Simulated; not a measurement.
# O3TiLa, PBE: a self-consistent calculation at fixed positions

Program: an electronic-structure code (development build), plane waves with its own PAW datasets. The cell is strained, with displaced atoms. It was generated, and needn't be a real material.

## Input

Lengths are in Å, energies in eV and positions fractional. Keys for the starting density, mixing and convergence are left out.

```yaml
crystal:
  lattice:
    - [3.911292, -0.050644, -0.028887]
    - [-0.050644, 3.940345, 0.043484]
    - [-0.028887, 0.043484, 3.826906]
  atoms:
    - { symbol: O, position: [0.511675, 0.501659, 0.028092] }
    - { symbol: O, position: [0.990354, 0.486045, 0.482739] }
    - { symbol: O, position: [0.526242, 0.993876, 0.507304] }
    - { symbol: Ti, position: [0.499764, 0.487496, 0.506426] }
    - { symbol: La, position: [0.007467, 0.995053, 0.017762] }
kpoints:
  mp_grid: { grid: [5, 5, 5], shift: [0.0, 0.5, 0.5] }
magnetization:
  spin_polarized: false
scf:
  occupations: { method: cold, width: 0.064 }
  lower_state_search: "off"
hamiltonian:
  pseudopotentials: { kind: paw }
  xc: pbe
basis:
  ecutwfc: 420
```

## Result

- Free energy: -10460.1850 eV per cell, -2092.0370 eV per atom (its zero depends on the PAW datasets)
- Energy extrapolated to zero smearing: -10460.1842 eV per cell
- Valence electrons: 41
- k-points at the start of the run: 63
- Spin: not polarised

Electrons near each atom are the smooth valence density's integral over a sphere (radii in Å: O 0.95, Ti 1.40, La 1.40). The spheres may overlap, only waves up to 11 Å⁻¹ are summed, and the values aren't ionic charges.

| Atom | Electrons |
|---|---|
| O 1 | 5.79 |
| O 2 | 5.76 |
| O 3 | 5.75 |
| Ti 4 | 12.39 |
| La 5 | 8.19 |

Long-wave Fourier components of the smooth valence density, as the integral over the cell of the density times exp(-iG·r), in electrons:

| h k l | d, Å | Re | Im |
|---|---|---|---|
| 0 1 0 | 3.939 | -7.96 | -0.70 |
| 1 0 0 | 3.910 | -7.93 | 1.24 |
| 0 0 1 | 3.826 | -8.08 | -1.51 |
| 1 -1 0 | 2.811 | 6.24 | -0.09 |
| 0 1 1 | 2.775 | 6.04 | 1.65 |
| 1 0 -1 | 2.755 | 5.97 | -0.24 |
| 1 1 0 | 2.740 | 5.98 | 0.04 |
| 1 0 1 | 2.715 | 5.90 | -1.34 |
| 0 1 -1 | 2.715 | 5.83 | 0.13 |
| 1 -1 -1 | 2.294 | 7.32 | -0.36 |
| 1 -1 1 | 2.237 | 6.90 | -1.16 |
| 1 1 1 | 2.233 | 6.81 | -1.11 |
| 1 1 -1 | 2.222 | 7.04 | -0.28 |
| 0 2 0 | 1.969 | 14.9 | 1.50 |

This state isn't known to be the ground state.
